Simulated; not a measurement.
# Si2LuPt2, a composed functional: a self-consistent calculation at fixed positions

Program: an electronic-structure code (development build), plane waves with its own PAW datasets. The cell is strained, with displaced atoms. It was generated, and needn't be a real material.

## Input

Lengths are in Å, energies in eV and positions fractional. Keys for the starting density, mixing and convergence are left out.

```yaml
crystal:
  lattice:
    - [0.058898, 4.046538, -0.049234]
    - [4.148177, 0.058898, -0.147917]
    - [2.283029, 2.112461, -5.049545]
  atoms:
    - { symbol: Si, position: [0.391105, 0.373394, 0.244558] }
    - { symbol: Si, position: [0.667371, 0.650865, 0.733929] }
    - { symbol: Lu, position: [0.968468, 0.985792, 0.017699] }
    - { symbol: Pt, position: [0.755785, 0.263648, 0.491239] }
    - { symbol: Pt, position: [0.261359, 0.740013, 0.509095] }
kpoints:
  mp_grid: { grid: [3, 3, 2], shift: [0, 0, 0] }
magnetization:
  spin_polarized: false
scf:
  occupations: { method: cold, width: 0.0128 }
hamiltonian:
  pseudopotentials: { kind: paw }
  xc: { preset: r2scan0, exx: 0.3 }
basis:
  ecutwfc: 500
```

## Result

The hybrid ran on the mesh above. Its free energy and density were then corrected to a 5×5×4 mesh, by adding the change that an r2SCAN run showed between the two meshes.

- Free energy: -41086.0370 eV per cell, -8217.2074 eV per atom (its zero depends on the PAW datasets)
- Valence electrons: 69
- k-points at the start of the run: 10
- Spin: not polarised

Electrons near each atom are the smooth valence density's integral over a sphere (radii in Å: Si 1.40, Lu 1.40, Pt 1.40). The spheres may overlap, only waves up to 11 Å⁻¹ are summed, and the values aren't ionic charges.

| Atom | Electrons |
|---|---|
| Si 1 | 3.93 |
| Si 2 | 4.12 |
| Lu 3 | 22.75 |
| Pt 4 | 17.49 |
| Pt 5 | 17.51 |

Long-wave Fourier components of the smooth valence density, as its integral over the cell times exp(-iG·r), in electrons:

| h k l | d, Å | Re | Im |
|---|---|---|---|
| 0 0 1 | 4.941 | -8.65 | -2.33 |
| 0 1 1 | 3.918 | 17.2 | -0.41 |
| 1 0 1 | 3.773 | 18.4 | 1.91 |
| 0 1 0 | 3.724 | 14.9 | 1.91 |
| 1 0 0 | 3.714 | 16.1 | 4.23 |
| 1 1 1 | 2.933 | -2.83 | 3.99 |
| 1 -1 0 | 2.854 | -2.48 | 2.47 |
| 0 1 2 | 2.672 | 17.6 | -2.08 |
| 1 1 2 | 2.600 | 34.4 | -0.24 |
| 1 0 2 | 2.583 | 14.0 | -0.28 |
| 1 0 -1 | 2.526 | 14.6 | 4.49 |
| 1 -1 -1 | 2.507 | 32.7 | 2.60 |
| 0 1 -1 | 2.492 | 17.9 | 2.88 |
| 0 0 2 | 2.470 | 31.1 | -3.52 |

This state isn't known to be the ground state.
